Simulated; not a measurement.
# VPbO3, a composed functional: a self-consistent calculation at fixed positions

Program: an electronic-structure code (development build), plane waves with its own PAW datasets. The cell is strained, with displaced atoms. It was generated, and needn't be a real material.

## Input

Lengths are in Å, energies in eV and positions fractional. Keys for the starting density, mixing and convergence are left out.

```yaml
crystal:
  lattice:
    - [3.805985, 0.000729, -0.000596]
    - [0.000729, 3.810285, -0.000469]
    - [-0.000733, -0.000576, 4.681597]
  atoms:
    - { symbol: V, position: [0.002905, 0.004417, 0.006972], spin: 2.0 }
    - { symbol: Pb, position: [0.520911, 0.498793, 0.566493] }
    - { symbol: O, position: [0.482467, 0.996575, 0.904484] }
    - { symbol: O, position: [0.976465, 0.509932, 0.880856] }
    - { symbol: O, position: [0.01674, 0.988103, 0.366597] }
kpoints:
  mp_grid: { grid: [5, 5, 4], shift: [0, 0, 0] }
magnetization:
  spin_polarized: true
scf:
  occupations: { method: fermi_dirac, width: 0.0314 }
hamiltonian:
  pseudopotentials: { kind: paw }
  xc:
    exchange: hjs_pbesol
    correlation: pbesol
    exx: { coeff: 0.224, omega: 0.175 }
basis:
  ecutwfc: 420
```

## Result

- Free energy: -16373.6871 eV per cell, -3274.7374 eV per atom (its zero depends on the PAW datasets)
- Energy extrapolated to zero smearing: -16373.6871 eV per cell
- Valence electrons: 45
- k-points at the start of the run: 51
- Spin: collinear
- Total spin moment of the cell: about 1.0 μB

Electrons near each atom are the smooth valence density's integral over a sphere (radii in Å: V 1.40, Pb 1.40, O 0.95). The spheres may overlap, only waves up to 11 Å⁻¹ are summed, and the values aren't ionic charges. The spin moments are the program's own, from other spheres that don't overlap.

| Atom | Electrons | Spin moment, μB |
|---|---|---|
| V 1 | 13.36 | 0.73 |
| Pb 2 | 11.87 | 0.00 |
| O 3 | 5.72 | 0.02 |
| O 4 | 5.72 | 0.00 |
| O 5 | 5.69 | -0.08 |

Long-wave Fourier components of the smooth valence density, as the integral over the cell of the density times exp(-iG·r), in electrons:

| h k l | d, Å | Re | Im |
|---|---|---|---|
| 0 0 1 | 4.682 | 5.72 | 6.40 |
| 0 1 0 | 3.810 | 5.24 | 0.48 |
| 1 0 0 | 3.806 | 5.26 | 0.64 |
| 0 1 -1 | 2.956 | 12.3 | 7.06 |
| 0 1 1 | 2.955 | 12.3 | -7.26 |
| 1 0 -1 | 2.954 | 12.2 | 5.47 |
| 1 0 1 | 2.953 | 10.5 | -6.72 |
| 1 1 0 | 2.693 | 9.91 | -2.20 |
| 1 -1 0 | 2.692 | 9.89 | -2.85 |
| 0 0 2 | 2.341 | 11.7 | 6.10 |
| 1 1 -1 | 2.335 | -7.16 | 5.15 |
| 1 1 1 | 2.334 | -5.81 | -5.66 |
| 1 -1 -1 | 2.334 | -6.94 | 5.68 |
| 1 -1 1 | 2.334 | -5.84 | -4.98 |

This state isn't known to be the ground state. A hybrid can settle in a wrong state on a partly filled d or f shell, so these values are doubtful.
